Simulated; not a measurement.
# S4Sr4, a composed functional: a self-consistent calculation at fixed positions

Program: an electronic-structure code (development build), plane waves with its own PAW datasets. The cell is disordered. It was generated, and needn't be a real material.

## Input

Lengths are in Å, energies in eV and positions fractional. Keys for the starting density, mixing and convergence are left out.

```yaml
crystal:
  lattice:
    - [6.719701, -0.881403, -0.298049]
    - [0.218891, 4.473849, 4.239229]
    - [0.30182, -1.715653, 5.717825]
  atoms:
    - { symbol: S, position: [0.719588, 0.596026, 0.202517] }
    - { symbol: S, position: [0.760134, 0.965291, 0.749708] }
    - { symbol: S, position: [0.058167, 0.56941, 0.075539] }
    - { symbol: S, position: [0.340577, 0.851793, 0.078432] }
    - { symbol: Sr, position: [0.539923, 0.51863, 0.772006] }
    - { symbol: Sr, position: [0.060594, 0.390343, 0.627476] }
    - { symbol: Sr, position: [0.953659, 0.995202, 0.277114] }
    - { symbol: Sr, position: [0.431435, 0.134845, 0.423905] }
kpoints:
  mp_grid: { grid: [3, 4, 4], shift: [0.0, 0.0, 0.0] }
magnetization:
  spin_polarized: false
scf:
  occupations: { method: fermi_dirac, width: 0.0313 }
  lower_state_search: "off"
hamiltonian:
  pseudopotentials: { kind: paw }
  xc:
    exchange: { pbe: { weight: 1.0, kappa: 0.846, mu: 0.2331 } }
    correlation: pbe
basis:
  ecutwfc: 420
```

## Result

- Free energy: -17836.7677 eV per cell, -2229.5960 eV per atom (its zero depends on the PAW datasets)
- Energy extrapolated to zero smearing: -17836.7618 eV per cell
- Valence electrons: 64
- k-points at the start of the run: 26
- Spin: not polarised

Electrons near each atom are the smooth valence density's integral over a sphere (radii in Å: S 1.32, Sr 1.40). The spheres may overlap, only waves up to 11 Å⁻¹ are summed, and the values aren't ionic charges.

| Atom | Electrons |
|---|---|
| S 1 | 5.27 |
| S 2 | 5.31 |
| S 3 | 5.21 |
| S 4 | 5.14 |
| Sr 5 | 8.03 |
| Sr 6 | 8.08 |
| Sr 7 | 8.06 |
| Sr 8 | 8.06 |

Long-wave Fourier components of the smooth valence density, as the integral over the cell of the density times exp(-iG·r), in electrons:

| h k l | d, Å | Re | Im |
|---|---|---|---|
| 1 0 0 | 6.725 | 1.43 | 2.07 |
| 0 1 0 | 5.462 | -1.42 | 0.28 |
| 0 0 1 | 5.310 | -2.23 | -2.21 |
| 0 1 1 | 5.168 | -0.61 | 2.37 |
| 1 -1 0 | 4.521 | 3.59 | 0.93 |
| 1 0 1 | 4.377 | -1.59 | -4.34 |
| 1 -1 -1 | 4.144 | 8.40 | -1.21 |
| 1 1 1 | 4.054 | 5.80 | -3.66 |
| 1 1 0 | 4.005 | -3.35 | -0.21 |
| 1 0 -1 | 3.985 | 2.08 | 5.15 |
| 2 0 0 | 3.363 | 11.0 | 0.65 |
| 0 1 -1 | 3.154 | -5.82 | 17.3 |
| 0 2 1 | 3.065 | -6.34 | 2.44 |
| 2 -1 0 | 3.035 | -3.93 | 19.9 |

This state isn't known to be the ground state.
